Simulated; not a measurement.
# MoS2, r2SCAN0: a self-consistent calculation at fixed positions

Program: an electronic-structure code (development build), plane waves with its own PAW datasets. The cell matches entry 1535540 of the Crystallography Open Database, at 0.970 times its volume per atom.

## Input

Lengths are in Å, energies in eV and positions fractional. Keys for the starting density, mixing and convergence are left out.

```yaml
crystal:
  lattice:
    - [1.564245, 0.90311388, 6.04907403]
    - [-1.564245, 0.90311388, 6.04907403]
    - [0.0, -1.80623767, 6.04907403]
  atoms:
    - { symbol: Mo, position: [0.0, 0.0, 0.0] }
    - { symbol: S, position: [0.25, 0.25, 0.25] }
    - { symbol: S, position: [0.417, 0.417, 0.417] }
kpoints:
  mp_grid: { grid: [4, 4, 4], shift: [0, 0, 0] }
magnetization:
  spin_polarized: false
scf:
  occupations: { method: fermi_dirac }
hamiltonian:
  pseudopotentials: { kind: paw }
  xc: r2scan0
basis:
  ecutwfc: 500
```

## Result

The hybrid ran on the mesh above. Its free energy and density were then corrected to a 7×7×7 mesh, by adding the change that an r2SCAN run showed between the two meshes.

- Free energy: -6780.4097 eV per cell, -2260.1366 eV per atom (its zero depends on the PAW datasets)
- Valence electrons: 26
- k-points at the start of the run: 13
- Spin: not polarised

Electrons near each atom are the smooth valence density's integral over a sphere (radii in Å: Mo 1.40, S 1.32). The spheres may overlap, only waves up to 11 Å⁻¹ are summed, and the values aren't ionic charges.

| Atom | Electrons |
|---|---|
| Mo 1 | 13.10 |
| S 2 | 5.60 |
| S 3 | 5.60 |

Long-wave Fourier components of the smooth valence density, as its integral over the cell times exp(-iG·r), in electrons:

| h k l | d, Å | Re | Im |
|---|---|---|---|
| 1 1 1 | 6.049 | 11.8 | 0.00 |
| 2 2 2 | 3.025 | 2.51 | 0.03 |
| 0 0 1 | 2.680 | 4.92 | -3.18 |
| 1 0 0 | 2.680 | 4.92 | -3.18 |
| 0 1 0 | 2.680 | 4.92 | -3.18 |
| 1 0 1 | 2.596 | 5.50 | 1.70 |
| 1 1 0 | 2.596 | 5.50 | 1.70 |
| 0 1 1 | 2.596 | 5.50 | 1.70 |
| 1 1 2 | 2.326 | 6.23 | 1.26 |
| 2 1 1 | 2.326 | 6.23 | 1.26 |
| 1 2 1 | 2.326 | 6.23 | 1.26 |
| 2 1 2 | 2.171 | 5.89 | -1.72 |
| 1 2 2 | 2.171 | 5.89 | -1.72 |
| 2 2 1 | 2.171 | 5.89 | -1.72 |

This state isn't known to be the ground state.
